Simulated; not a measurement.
# MnRh, PBE with spin-orbit coupling: a self-consistent calculation at fixed positions

Program: an electronic-structure code (development build), plane waves with its own PAW datasets. The cell is a known structure type with other elements put in, at an estimated volume. It was generated, and needn't be a real material.

## Input

Lengths are in Å, energies in eV and positions fractional. Keys for the starting density, mixing and convergence are left out.

```yaml
crystal:
  lattice:
    - [2.885994, 0.0, 0.0]
    - [0.0, 2.885994, 0.0]
    - [0.0, 0.0, 2.885994]
  atoms:
    - { symbol: Mn, position: [0.5, 0.5, 0.5] }
    - { symbol: Rh, position: [0.0, 0.0, 0.0] }
kpoints:
  mp_grid: { grid: [6, 6, 6], shift: [0.5, 0.5, 0.5] }
magnetization:
  noncollinear: true
  spin_orbit: true
scf:
  occupations: { method: fermi_dirac, width: 0.0363 }
hamiltonian:
  pseudopotentials: { kind: paw_fr }
  xc: pbe
basis:
  ecutwfc: 420
```

## Result

- Free energy: -10302.8368 eV per cell, -5151.4184 eV per atom (its zero depends on the PAW datasets)
- Energy extrapolated to zero smearing: -10302.8237 eV per cell
- Valence electrons: 32
- k-points at the start of the run: 10
- Spin: spinor wavefunctions, with every site's spin moment under 0.01 μB

Electrons near each atom are the smooth valence density's integral over a sphere (radii in Å: Mn 1.40, Rh 1.40). The spheres may overlap, only waves up to 11 Å⁻¹ are summed, and the values aren't ionic charges.

| Atom | Electrons |
|---|---|
| Mn 1 | 15.10 |
| Rh 2 | 16.66 |

Long-wave Fourier components of the smooth valence density, as its integral over the cell times exp(-iG·r), in electrons:

| h k l | d, Å | Re | Im |
|---|---|---|---|
| 0 0 1 | 2.886 | 0.17 | 0.00 |
| 0 1 0 | 2.886 | 0.17 | 0.00 |
| 1 0 0 | 2.886 | 0.17 | 0.00 |
| 0 1 1 | 2.041 | 14.4 | 0.00 |
| 0 1 -1 | 2.041 | 14.4 | 0.00 |
| 1 0 1 | 2.041 | 14.4 | 0.00 |
| 1 0 -1 | 2.041 | 14.4 | 0.00 |
| 1 1 0 | 2.041 | 14.4 | 0.00 |
| 1 -1 0 | 2.041 | 14.4 | 0.00 |
| 1 1 1 | 1.666 | -1.25 | 0.00 |
| 1 1 -1 | 1.666 | -1.25 | 0.00 |
| 1 -1 1 | 1.666 | -1.25 | 0.00 |
| 1 -1 -1 | 1.666 | -1.25 | 0.00 |
| 0 0 2 | 1.443 | 8.26 | 0.00 |

A later search on this cell and these settings reached a state 392 meV per atom lower, so the state above isn't the ground state.
